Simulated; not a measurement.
# Rb2Pa2F12, PBE: a self-consistent calculation at fixed positions

Program: an electronic-structure code (development build), plane waves with its own PAW datasets. The cell is strained, with displaced atoms. It was generated, and needn't be a real material.

## Input

Lengths are in Å, energies in eV and positions fractional. Keys for the starting density, mixing and convergence are left out.

```yaml
crystal:
  lattice:
    - [4.196332, 6.026995, 0.093772]
    - [4.109491, -5.968872, -0.018016]
    - [-0.055166, -0.054484, -5.987953]
  atoms:
    - { symbol: Rb, position: [0.255323, 0.751142, 0.552927] }
    - { symbol: Rb, position: [0.769562, 0.2742, 0.466513] }
    - { symbol: Pa, position: [0.500131, 0.996856, 0.974225] }
    - { symbol: Pa, position: [0.000266, 0.496381, 0.009227] }
    - { symbol: F, position: [0.449833, 0.587637, 0.859407] }
    - { symbol: F, position: [0.081235, 0.938374, 0.852539] }
    - { symbol: F, position: [0.573476, 0.431868, 0.150098] }
    - { symbol: F, position: [0.930011, 0.061539, 0.138641] }
    - { symbol: F, position: [0.6722, 0.922307, 0.749675] }
    - { symbol: F, position: [0.818731, 0.565406, 0.756151] }
    - { symbol: F, position: [0.931753, 0.686026, 0.235749] }
    - { symbol: F, position: [0.565912, 0.828253, 0.248506] }
    - { symbol: F, position: [0.300126, 0.074634, 0.232205] }
    - { symbol: F, position: [0.186798, 0.44102, 0.250698] }
    - { symbol: F, position: [0.066179, 0.312131, 0.741707] }
    - { symbol: F, position: [0.42524, 0.183666, 0.763295] }
kpoints:
  mp_grid: { grid: [3, 3, 3], shift: [0.0, 0.5, 0.5] }
magnetization:
  spin_polarized: false
scf:
  occupations: { method: fermi_dirac }
  lower_state_search: "off"
hamiltonian:
  pseudopotentials: { kind: paw }
  xc: pbe
basis:
  ecutwfc: 420
```

## Result

- Free energy: -43539.5308 eV per cell, -2721.2207 eV per atom (its zero depends on the PAW datasets)
- Energy extrapolated to zero smearing: -43539.4672 eV per cell
- Valence electrons: 128
- k-points at the start of the run: 14
- Spin: not polarised

Electrons near each atom are the smooth valence density's integral over a sphere (radii in Å: Rb 1.40, Pa 1.40, F 0.96). The spheres may overlap, only waves up to 11 Å⁻¹ are summed, and the values aren't ionic charges.

| Atom | Electrons |
|---|---|
| Rb 1 | 7.49 |
| Rb 2 | 7.50 |
| Pa 3 | 9.73 |
| Pa 4 | 9.69 |
| F 5 | 6.54 |
| F 6 | 6.54 |
| F 7 | 6.53 |
| F 8 | 6.52 |
| F 9 | 6.68 |
| F 10 | 6.65 |
| F 11 | 6.65 |
| F 12 | 6.64 |
| F 13 | 6.59 |
| F 14 | 6.66 |
| F 15 | 6.63 |
| F 16 | 6.68 |

Long-wave Fourier components of the smooth valence density, as the integral over the cell of the density times exp(-iG·r), in electrons:

| h k l | d, Å | Re | Im |
|---|---|---|---|
| 1 0 0 | 6.872 | 0.48 | -0.42 |
| 0 1 0 | 6.783 | -0.19 | 0.89 |
| 1 -1 0 | 5.997 | -14.1 | 0.01 |
| 0 0 1 | 5.986 | 23.4 | 1.74 |
| 1 0 -1 | 4.572 | -0.23 | 2.29 |
| 0 1 -1 | 4.498 | 1.34 | -1.43 |
| 0 1 1 | 4.478 | 2.33 | 2.96 |
| 1 0 1 | 4.458 | -1.91 | -2.58 |
| 1 -1 -1 | 4.276 | 7.30 | -0.03 |
| 1 -1 1 | 4.199 | 6.77 | -3.51 |
| 1 1 0 | 4.152 | -15.3 | -4.94 |
| 2 -1 0 | 3.622 | -1.17 | -2.27 |
| 1 -2 0 | 3.583 | 3.83 | 1.23 |
| 1 1 -1 | 3.441 | -10.4 | 1.19 |

This state isn't known to be the ground state.
